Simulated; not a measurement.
# Ga15N16, r2SCAN: a self-consistent calculation at fixed positions

Program: an electronic-structure code (development build), plane waves with its own PAW datasets. The cell is a crystal's, with a point defect. It was generated, and needn't be a real material.

## Input

Lengths are in Å, energies in eV and positions fractional. Keys for the starting density, mixing and convergence are left out.

```yaml
crystal:
  lattice:
    - [-4.49223977, 4.49223977, 4.49223977]
    - [4.49223977, -4.49223977, 4.49223977]
    - [4.49223977, 4.49223977, -4.49223977]
  atoms:
    - { symbol: Ga, position: [0.0, 0.25, 0.75] }
    - { symbol: Ga, position: [0.0, 0.5, 0.5] }
    - { symbol: Ga, position: [0.0, 0.75, 0.25] }
    - { symbol: Ga, position: [0.25, 0.0, 0.75] }
    - { symbol: Ga, position: [0.25, 0.25, 0.5] }
    - { symbol: Ga, position: [0.25, 0.5, 0.25] }
    - { symbol: Ga, position: [0.25, 0.75, 0.0] }
    - { symbol: Ga, position: [0.5, 0.0, 0.5] }
    - { symbol: Ga, position: [0.5, 0.25, 0.25] }
    - { symbol: Ga, position: [0.5, 0.5, 0.0] }
    - { symbol: Ga, position: [0.5, 0.75, 0.75] }
    - { symbol: Ga, position: [0.75, 0.0, 0.25] }
    - { symbol: Ga, position: [0.75, 0.25, 0.0] }
    - { symbol: Ga, position: [0.75, 0.5, 0.75] }
    - { symbol: Ga, position: [0.75, 0.75, 0.5] }
    - { symbol: "N", position: [0.25, 0.25, 0.25], spin: 0.75 }
    - { symbol: "N", position: [0.25, 0.5, 0.0] }
    - { symbol: "N", position: [0.25, 0.75, 0.75] }
    - { symbol: "N", position: [0.25, 0.0, 0.5] }
    - { symbol: "N", position: [0.5, 0.25, 0.0] }
    - { symbol: "N", position: [0.5, 0.5, 0.75] }
    - { symbol: "N", position: [0.5, 0.75, 0.5] }
    - { symbol: "N", position: [0.5, 0.0, 0.25] }
    - { symbol: "N", position: [0.75, 0.25, 0.75] }
    - { symbol: "N", position: [0.75, 0.5, 0.5] }
    - { symbol: "N", position: [0.75, 0.75, 0.25] }
    - { symbol: "N", position: [0.75, 0.0, 0.0], spin: 0.75 }
    - { symbol: "N", position: [0.0, 0.25, 0.5] }
    - { symbol: "N", position: [0.0, 0.5, 0.25] }
    - { symbol: "N", position: [0.0, 0.75, 0.0], spin: 0.75 }
    - { symbol: "N", position: [0.0, 0.0, 0.75], spin: 0.75 }
kpoints:
  mp_grid: { grid: [3, 3, 3], shift: [0.5, 0.5, 0.5] }
magnetization:
  spin_polarized: true
scf:
  occupations: { method: gaussian, width: 0.0341 }
hamiltonian:
  pseudopotentials: { kind: paw }
  xc: r2scan
basis:
  ecutwfc: 500
```

## Result

- Free energy: -63023.7849 eV per cell, -2033.0253 eV per atom (its zero depends on the PAW datasets)
- Energy extrapolated to zero smearing: -63023.7849 eV per cell
- Valence electrons: 275
- k-points at the start of the run: 4
- Spin: collinear

Electrons near each atom are the smooth valence density's integral over a sphere (radii in Å: Ga 1.40, N 1.02). The spheres may overlap, only waves up to 11 Å⁻¹ are summed, and the values aren't ionic charges. The spin moments are the program's own, from other spheres that don't overlap.

| Atom | Electrons | Spin moment, μB |
|---|---|---|
| Ga 1 | 13.00 | 0.00 |
| Ga 2 | 13.02 | 0.00 |
| Ga 3 | 13.00 | 0.00 |
| Ga 4 | 13.00 | 0.00 |
| Ga 5 | 13.00 | 0.00 |
| Ga 6 | 13.00 | 0.00 |
| Ga 7 | 13.00 | 0.00 |
| Ga 8 | 13.02 | 0.00 |
| Ga 9 | 13.00 | 0.00 |
| Ga 10 | 13.02 | 0.00 |
| Ga 11 | 13.00 | 0.00 |
| Ga 12 | 13.00 | 0.00 |
| Ga 13 | 13.00 | 0.00 |
| Ga 14 | 13.00 | 0.00 |
| Ga 15 | 13.00 | 0.00 |
| N 16 | 4.79 | 0.51 |
| N 17 | 5.04 | 0.03 |
| N 18 | 5.04 | 0.03 |
| N 19 | 5.04 | 0.03 |
| N 20 | 5.04 | 0.03 |
| N 21 | 5.04 | 0.03 |
| N 22 | 5.04 | 0.03 |
| N 23 | 5.04 | 0.03 |
| N 24 | 5.04 | 0.03 |
| N 25 | 5.04 | 0.03 |
| N 26 | 5.04 | 0.03 |
| N 27 | 4.79 | 0.51 |
| N 28 | 5.04 | 0.03 |
| N 29 | 5.04 | 0.03 |
| N 30 | 4.79 | 0.51 |
| N 31 | 4.79 | 0.51 |

Long-wave Fourier components of the smooth valence density, as the integral over the cell of the density times exp(-iG·r), in electrons:

| h k l | d, Å | Re | Im |
|---|---|---|---|
| 0 0 1 | 6.353 | -11.6 | 0.00 |
| 0 1 0 | 6.353 | -11.6 | 0.00 |
| 0 1 -1 | 6.353 | -11.6 | 0.00 |
| 1 0 0 | 6.353 | -11.6 | 0.00 |
| 1 0 -1 | 6.353 | -11.6 | 0.00 |
| 1 -1 0 | 6.353 | -11.6 | 0.00 |
| 1 1 -1 | 4.492 | -10.6 | 0.00 |
| 1 -1 1 | 4.492 | -10.6 | 0.00 |
| 1 -1 -1 | 4.492 | -10.6 | 0.00 |
| 0 1 1 | 3.668 | -9.88 | -0.14 |
| 0 1 -2 | 3.668 | -9.88 | -0.14 |
| 1 0 1 | 3.668 | -9.88 | -0.14 |
| 1 0 -2 | 3.668 | -9.88 | -0.14 |
| 1 -2 0 | 3.668 | -9.88 | -0.14 |

This state isn't known to be the ground state.
